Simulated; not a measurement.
# HSnGaLi, PBE: a self-consistent calculation at fixed positions

Program: an electronic-structure code (development build), plane waves with its own PAW datasets. The cell is a known structure type with other elements put in, at an estimated volume. It was generated, and needn't be a real material.

## Input

Lengths are in Å, energies in eV and positions fractional. Keys for the starting density, mixing and convergence are left out.

```yaml
crystal:
  lattice:
    - [2.064636, 3.576049, 0.0]
    - [-2.064636, 3.576049, 0.0]
    - [0.0, 0.0, 4.677964]
  atoms:
    - { symbol: H, position: [0.6667, 0.6666, 0.964] }
    - { symbol: Sn, position: [0.3333, 0.3334, 0.4465] }
    - { symbol: Ga, position: [0.6667, 0.6666, 0.6164] }
    - { symbol: Li, position: [0.0, 0.0, 0.0] }
kpoints:
  mp_grid: { grid: [5, 5, 4], shift: [0.0, 0.0, 0.0] }
magnetization:
  spin_polarized: false
scf:
  occupations: { method: fermi_dirac }
  lower_state_search: "off"
hamiltonian:
  pseudopotentials: { kind: paw }
  xc: pbe
basis:
  ecutwfc: 420
```

## Result

- Free energy: -10027.3010 eV per cell, -2506.8252 eV per atom (its zero depends on the PAW datasets)
- Energy extrapolated to zero smearing: -10027.2701 eV per cell
- Valence electrons: 31
- k-points at the start of the run: 33
- Spin: not polarised

Electrons near each atom are the smooth valence density's integral over a sphere (radii in Å: H 0.66, Sn 1.40, Ga 1.40, Li 1.40). The spheres may overlap, only waves up to 11 Å⁻¹ are summed, and the values aren't ionic charges.

| Atom | Electrons |
|---|---|
| H 1 | 0.64 |
| Sn 2 | 12.46 |
| Ga 3 | 12.39 |
| Li 4 | 2.44 |

Long-wave Fourier components of the smooth valence density, as its integral over the cell times exp(-iG·r), in electrons:

| h k l | d, Å | Re | Im |
|---|---|---|---|
| 0 0 1 | 4.678 | -15.3 | 3.91 |
| 0 1 0 | 3.576 | -8.10 | 1.15 |
| 1 1 0 | 3.576 | -8.09 | -1.15 |
| 1 0 0 | 3.576 | -8.09 | 1.15 |
| 0 1 1 | 2.841 | 0.91 | -0.52 |
| 0 1 -1 | 2.841 | 15.8 | 2.93 |
| 1 1 1 | 2.841 | 15.8 | -2.93 |
| 1 1 -1 | 2.841 | 0.90 | 0.52 |
| 1 0 1 | 2.841 | 0.90 | -0.52 |
| 1 0 -1 | 2.841 | 15.8 | 2.93 |
| 0 0 2 | 2.339 | 8.00 | -3.52 |
| 1 2 0 | 2.065 | 14.4 | 0.00 |
| 1 -1 0 | 2.065 | 14.4 | 0.00 |
| 2 1 0 | 2.065 | 14.4 | 0.00 |

This state isn't known to be the ground state.
